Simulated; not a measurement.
# Cl8Na2Au2, r2SCAN: a self-consistent calculation at fixed positions

Program: an electronic-structure code (development build), plane waves with its own PAW datasets. The cell is a known structure type with other elements put in, then strained and with its atoms displaced. It was generated, and needn't be a real material.

## Input

Lengths are in Å, energies in eV and positions fractional. Keys for the starting density, mixing and convergence are left out.

```yaml
crystal:
  lattice:
    - [-0.046739, 6.957701, 0.111073]
    - [6.948105, -0.046739, -0.019017]
    - [3.468368, 3.352187, -6.436196]
  atoms:
    - { symbol: Cl, position: [0.836552, 0.258292, 0.711512] }
    - { symbol: Cl, position: [0.341789, 0.440408, 0.723141] }
    - { symbol: Cl, position: [0.444597, 0.933537, 0.731729] }
    - { symbol: Cl, position: [0.882707, 0.816758, 0.737897] }
    - { symbol: Cl, position: [0.708874, 0.574514, 0.272479] }
    - { symbol: Cl, position: [0.177846, 0.692421, 0.311039] }
    - { symbol: Cl, position: [0.999816, 0.172455, 0.296582] }
    - { symbol: Cl, position: [0.569355, 0.022775, 0.317651] }
    - { symbol: Na, position: [0.286919, 0.223509, 0.502711] }
    - { symbol: Na, position: [0.787534, 0.753995, 0.475942] }
    - { symbol: Au, position: [0.475832, 0.974259, 0.018013] }
    - { symbol: Au, position: [0.004149, 0.517284, 0.975579] }
kpoints:
  mp_grid: { grid: [3, 3, 3], shift: [0.5, 0.5, 0.5] }
magnetization:
  spin_polarized: false
scf:
  occupations: { method: fermi_dirac }
  lower_state_search: "off"
hamiltonian:
  pseudopotentials: { kind: paw }
  xc: r2scan
basis:
  ecutwfc: 500
```

## Result

- Free energy: -37980.4741 eV per cell, -3165.0395 eV per atom (its zero depends on the PAW datasets)
- Energy extrapolated to zero smearing: -37980.4222 eV per cell
- Valence electrons: 112
- k-points at the start of the run: 14
- Spin: not polarised

Electrons near each atom are the smooth valence density's integral over a sphere (radii in Å: Cl 1.28, Na 1.40, Au 1.40). The spheres may overlap, only waves up to 11 Å⁻¹ are summed, and the values aren't ionic charges.

| Atom | Electrons |
|---|---|
| Cl 1 | 6.08 |
| Cl 2 | 6.08 |
| Cl 3 | 6.10 |
| Cl 4 | 6.11 |
| Cl 5 | 6.09 |
| Cl 6 | 6.17 |
| Cl 7 | 6.09 |
| Cl 8 | 6.09 |
| Na 9 | 8.19 |
| Na 10 | 8.34 |
| Au 11 | 17.50 |
| Au 12 | 17.42 |

Long-wave Fourier components of the smooth valence density, as its integral over the cell times exp(-iG·r), in electrons:

| h k l | d, Å | Re | Im |
|---|---|---|---|
| 0 0 1 | 6.480 | 6.15 | 0.53 |
| 1 0 0 | 6.211 | 0.55 | 2.09 |
| 0 1 1 | 6.136 | 0.48 | 1.71 |
| 0 1 0 | 6.110 | 4.65 | 6.44 |
| 1 0 1 | 6.048 | 2.11 | -2.13 |
| 1 -1 0 | 4.948 | -21.5 | -0.03 |
| 1 1 1 | 4.883 | -23.2 | -6.30 |
| 1 -1 -1 | 3.983 | -36.5 | 0.24 |
| 1 1 0 | 3.935 | -40.8 | 0.30 |
| 1 -1 1 | 3.884 | -39.9 | 2.51 |
| 1 1 2 | 3.865 | -42.4 | -3.59 |
| 1 0 -1 | 3.723 | -1.82 | -3.53 |
| 0 1 2 | 3.677 | -4.39 | -2.70 |
| 0 1 -1 | 3.660 | -5.33 | 6.62 |

This state isn't known to be the ground state.
